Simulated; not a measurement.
# Be2, LDA: a self-consistent calculation at fixed positions

Program: an electronic-structure code (development build), plane waves with its own PAW datasets. The cell is a known structure type with other elements put in, at an estimated volume. It was generated, and needn't be a real material.

## Input

Lengths are in Å, energies in eV and positions fractional. Keys for the starting density, mixing and convergence are left out.

```yaml
crystal:
  lattice:
    - [1.18975, 2.060706, 0.0]
    - [-1.18975, 2.060706, 0.0]
    - [0.0, 0.0, 3.869964]
  atoms:
    - { symbol: Be, position: [0.33333, 0.33334, 0.25] }
    - { symbol: Be, position: [0.66666, 0.66667, 0.75] }
kpoints:
  mp_grid: { grid: [9, 9, 5], shift: [0.0, 0.0, 0.0] }
magnetization:
  spin_polarized: false
scf:
  occupations: { method: fermi_dirac }
  lower_state_search: "off"
hamiltonian:
  pseudopotentials: { kind: paw }
  xc: lda
basis:
  ecutwfc: 420
```

## Result

- Free energy: -176.1640 eV per cell, -88.0820 eV per atom (its zero depends on the PAW datasets)
- Energy extrapolated to zero smearing: -176.1611 eV per cell
- Valence electrons: 4
- k-points at the start of the run: 36
- Spin: not polarised

Electrons near each atom are the smooth valence density's integral over a sphere (radii in Å: Be 1.31). The spheres may overlap, only waves up to 11 Å⁻¹ are summed, and the values aren't ionic charges.

| Atom | Electrons |
|---|---|
| Be 1 | 2.00 |
| Be 2 | 2.00 |

Long-wave Fourier components of the smooth valence density, as its integral over the cell times exp(-iG·r), in electrons:

| h k l | d, Å | Re | Im |
|---|---|---|---|
| 0 1 0 | 2.061 | -0.10 | 0.00 |
| 1 0 0 | 2.061 | -0.10 | 0.00 |
| 1 1 0 | 2.061 | -0.10 | 0.00 |
| 0 1 1 | 1.819 | 0.06 | 0.00 |
| 0 1 -1 | 1.819 | -0.06 | 0.00 |
| 1 0 1 | 1.819 | 0.06 | 0.00 |
| 1 0 -1 | 1.819 | -0.06 | 0.00 |
| 1 1 1 | 1.819 | -0.06 | 0.00 |
| 1 1 -1 | 1.819 | 0.06 | 0.00 |
| 0 1 2 | 1.411 | -0.03 | 0.00 |
| 0 1 -2 | 1.411 | -0.03 | 0.00 |
| 1 0 2 | 1.411 | -0.03 | 0.00 |
| 1 0 -2 | 1.411 | -0.03 | 0.00 |
| 1 1 2 | 1.411 | -0.03 | 0.00 |

This state isn't known to be the ground state.
